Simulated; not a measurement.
# C3Al6N2, PBE: a self-consistent calculation at fixed positions

Program: an electronic-structure code (development build), plane waves with its own PAW datasets. The cell is a slab in vacuum. It was generated, and needn't be a real material.

## Input

Lengths are in Å, energies in eV and positions fractional. Keys for the starting density, mixing and convergence are left out.

```yaml
crystal:
  lattice:
    - [3.13886, 0.0, 0.0]
    - [-1.550723, 13.018967, 0.0]
    - [0.0, 0.0, 18.62354506]
  atoms:
    - { symbol: C, position: [0.263024, 0.987394, 0.49553877] }
    - { symbol: Al, position: [0.969998, 0.419264, 0.4754701] }
    - { symbol: Al, position: [0.454734, 0.574824, 0.54298166] }
    - { symbol: Al, position: [0.810928, 0.075579, 0.45641149] }
    - { symbol: Al, position: [0.675138, 0.916407, 0.54358851] }
    - { symbol: C, position: [0.419337, 0.386564, 0.51859985] }
    - { symbol: C, position: [0.096049, 0.592705, 0.48230802] }
    - { symbol: Al, position: [0.289825, 0.239318, 0.51711975] }
    - { symbol: Al, position: [0.112881, 0.749685, 0.48566903] }
    - { symbol: "N", position: [0.850196, 0.220247, 0.45823124] }
    - { symbol: "N", position: [0.626268, 0.74365, 0.53932286] }
kpoints:
  mp_grid: { grid: [6, 2, 1], shift: [0.5, 0.0, 0.0] }
magnetization:
  spin_polarized: false
scf:
  occupations: { method: fermi_dirac, width: 0.0708 }
  lower_state_search: "off"
hamiltonian:
  pseudopotentials: { kind: paw }
  xc: pbe
efield:
  axis: 3
  dipole_correction: true
  amplitude: 0.015
basis:
  ecutwfc: 420
```

## Result

- Free energy: -4736.8518 eV per cell, -430.6229 eV per atom (its zero depends on the PAW datasets)
- Energy extrapolated to zero smearing: -4736.8331 eV per cell
- Valence electrons: 40
- k-points at the start of the run: 6
- Spin: not polarised

Electrons near each atom are the smooth valence density's integral over a sphere (radii in Å: C 1.06, Al 1.40, N 1.02). The spheres may overlap, only waves up to 11 Å⁻¹ are summed, and the values aren't ionic charges.

| Atom | Electrons |
|---|---|
| C 1 | 3.79 |
| Al 2 | 2.97 |
| Al 3 | 2.83 |
| Al 4 | 2.57 |
| Al 5 | 2.34 |
| C 6 | 3.99 |
| C 7 | 3.85 |
| Al 8 | 2.95 |
| Al 9 | 2.88 |
| N 10 | 4.91 |
| N 11 | 4.87 |

Long-wave Fourier components of the smooth valence density, as its integral over the cell times exp(-iG·r), in electrons:

| h k l | d, Å | Re | Im |
|---|---|---|---|
| 0 0 1 | 18.623 | -38.3 | 0.20 |
| 0 1 0 | 13.019 | -1.62 | 0.00 |
| 0 1 1 | 10.670 | -0.94 | -0.62 |
| 0 1 -1 | 10.670 | 4.23 | 0.64 |
| 0 0 2 | 9.312 | 33.6 | -0.29 |
| 0 1 2 | 7.574 | 3.04 | 1.11 |
| 0 1 -2 | 7.574 | -6.36 | -1.18 |
| 0 2 0 | 6.510 | -3.10 | -1.26 |
| 0 0 3 | 6.208 | -27.1 | 0.25 |
| 0 2 1 | 6.145 | 1.42 | 1.02 |
| 0 2 -1 | 6.145 | 4.36 | 1.30 |
| 0 1 3 | 5.603 | -4.43 | -1.42 |
| 0 1 -3 | 5.603 | 7.67 | 1.49 |
| 0 2 2 | 5.335 | 0.44 | -0.57 |

This state isn't known to be the ground state.
